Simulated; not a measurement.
# GaSnHBa, HSE06 with spin-orbit coupling: a self-consistent calculation at fixed positions

Program: an electronic-structure code (development build), plane waves with its own PAW datasets. The cell is a crystal's, with a point defect. It was generated, and needn't be a real material.

## Input

Lengths are in Å, energies in eV and positions fractional. Keys for the starting density, mixing and convergence are left out.

```yaml
crystal:
  lattice:
    - [4.623958, -0.013002, 0.066626]
    - [-2.323239, 3.989276, -0.119036]
    - [0.078733, -0.11697, 5.520674]
  atoms:
    - { symbol: Ga, position: [0.645432, 0.309319, 0.582678] }
    - { symbol: Sn, position: [0.671989, 0.350894, 0.935701] }
    - { symbol: H, position: [0.338404, 0.646966, 0.482744] }
    - { symbol: Ba, position: [0.995837, 0.018063, 0.991497] }
kpoints:
  mp_grid: { grid: [3, 3, 2], shift: [0, 0, 0] }
magnetization:
  noncollinear: true
  spin_orbit: true
scf:
  occupations: { method: cold, width: 0.0207 }
hamiltonian:
  pseudopotentials: { kind: paw_fr }
  xc: hse06
basis:
  ecutwfc: 420
```

## Result

The hybrid ran on the mesh above. Its free energy and density were then corrected to a 5×5×3 mesh, by adding the change that a PBE run showed between the two meshes.

- Free energy: -15769.1876 eV per cell, -3942.2969 eV per atom (its zero depends on the PAW datasets)
- Valence electrons: 38
- k-points at the start of the run: 10
- Spin: spinor wavefunctions, with every site's spin moment under 0.01 μB

Electrons near each atom are the smooth valence density's integral over a sphere (radii in Å: Ga 1.40, Sn 1.40, H 0.66, Ba 1.40). The spheres may overlap, only waves up to 11 Å⁻¹ are summed, and the values aren't ionic charges.

| Atom | Electrons |
|---|---|
| Ga 1 | 12.49 |
| Sn 2 | 13.25 |
| H 3 | 0.48 |
| Ba 4 | 7.67 |

Long-wave Fourier components of the smooth valence density, as the integral over the cell of the density times exp(-iG·r), in electrons:

| h k l | d, Å | Re | Im |
|---|---|---|---|
| 0 0 1 | 5.515 | 6.93 | 10.6 |
| 1 -1 0 | 4.006 | -4.95 | -16.4 |
| 1 0 0 | 3.989 | -6.43 | 16.5 |
| 0 1 0 | 3.980 | -5.22 | -17.6 |
| 1 -1 1 | 3.314 | 12.3 | -4.20 |
| 0 1 -1 | 3.295 | -4.71 | 3.58 |
| 1 0 1 | 3.237 | -1.35 | -2.88 |
| 1 0 -1 | 3.227 | 12.3 | 5.60 |
| 1 -1 -1 | 3.172 | -2.35 | 3.26 |
| 0 1 1 | 3.164 | 9.58 | -3.34 |
| 0 0 2 | 2.758 | 13.0 | -1.45 |
| 1 -1 2 | 2.322 | -3.87 | -4.83 |
| 0 1 -2 | 2.313 | 0.29 | -6.70 |
| 2 -1 0 | 2.311 | 16.0 | 1.36 |

This state isn't known to be the ground state.
